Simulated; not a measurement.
# Sr, PBE: a self-consistent calculation at fixed positions

Program: an electronic-structure code (development build), plane waves with its own PAW datasets. The system is an isolated atom, molecule or cluster in a periodic box.

## Input

Lengths are in Å, energies in eV and positions fractional. Keys for the starting density, mixing and convergence are left out.

```yaml
crystal:
  lattice:
    - [8.764717, 0.0, 0.0]
    - [0.0, 7.684808, 0.0]
    - [0.0, 0.0, 7.743963]
  atoms:
    - { symbol: Sr, position: [0.445164, 0.90493, 0.11472] }
kpoints:
  mp_grid: { grid: [1, 1, 1], shift: [0.0, 0.0, 0.0] }
magnetization:
  spin_polarized: false
scf:
  occupations: { method: fermi_dirac }
  lower_state_search: "off"
hamiltonian:
  pseudopotentials: { kind: paw }
  xc: pbe
basis:
  ecutwfc: 420
```

## Result

- Free energy: -3542.9929 eV per cell, -3542.9929 eV per atom (its zero depends on the PAW datasets)
- Energy extrapolated to zero smearing: -3542.9928 eV per cell
- Valence electrons: 10
- k-points at the start of the run: 1
- Spin: not polarised

Electrons near each atom are the smooth valence density's integral over a sphere (radii in Å: Sr 1.40). The spheres may overlap, only waves up to 11 Å⁻¹ are summed, and the values aren't ionic charges.

| Atom | Electrons |
|---|---|
| Sr 1 | 7.85 |

Long-wave Fourier components of the smooth valence density, as its integral over the cell times exp(-iG·r), in electrons:

| h k l | d, Å | Re | Im |
|---|---|---|---|
| 1 0 0 | 8.765 | -8.16 | -2.93 |
| 0 0 1 | 7.744 | 6.23 | -5.48 |
| 0 1 0 | 7.685 | 6.84 | 4.65 |
| 1 0 1 | 5.803 | -6.92 | 2.74 |
| 1 0 -1 | 5.803 | -3.60 | -6.51 |
| 1 1 0 | 5.778 | -4.37 | -6.01 |
| 1 -1 0 | 5.778 | -7.19 | 1.86 |
| 0 1 1 | 5.455 | 7.13 | -0.89 |
| 0 1 -1 | 5.455 | 1.80 | 6.96 |
| 1 1 1 | 4.631 | -6.42 | -1.44 |
| 1 1 -1 | 4.631 | 0.60 | -6.55 |
| 1 -1 1 | 4.631 | -3.70 | 5.44 |
| 1 -1 -1 | 4.631 | -5.87 | -2.97 |
| 2 0 0 | 4.382 | 4.96 | 4.08 |

This state isn't known to be the ground state.
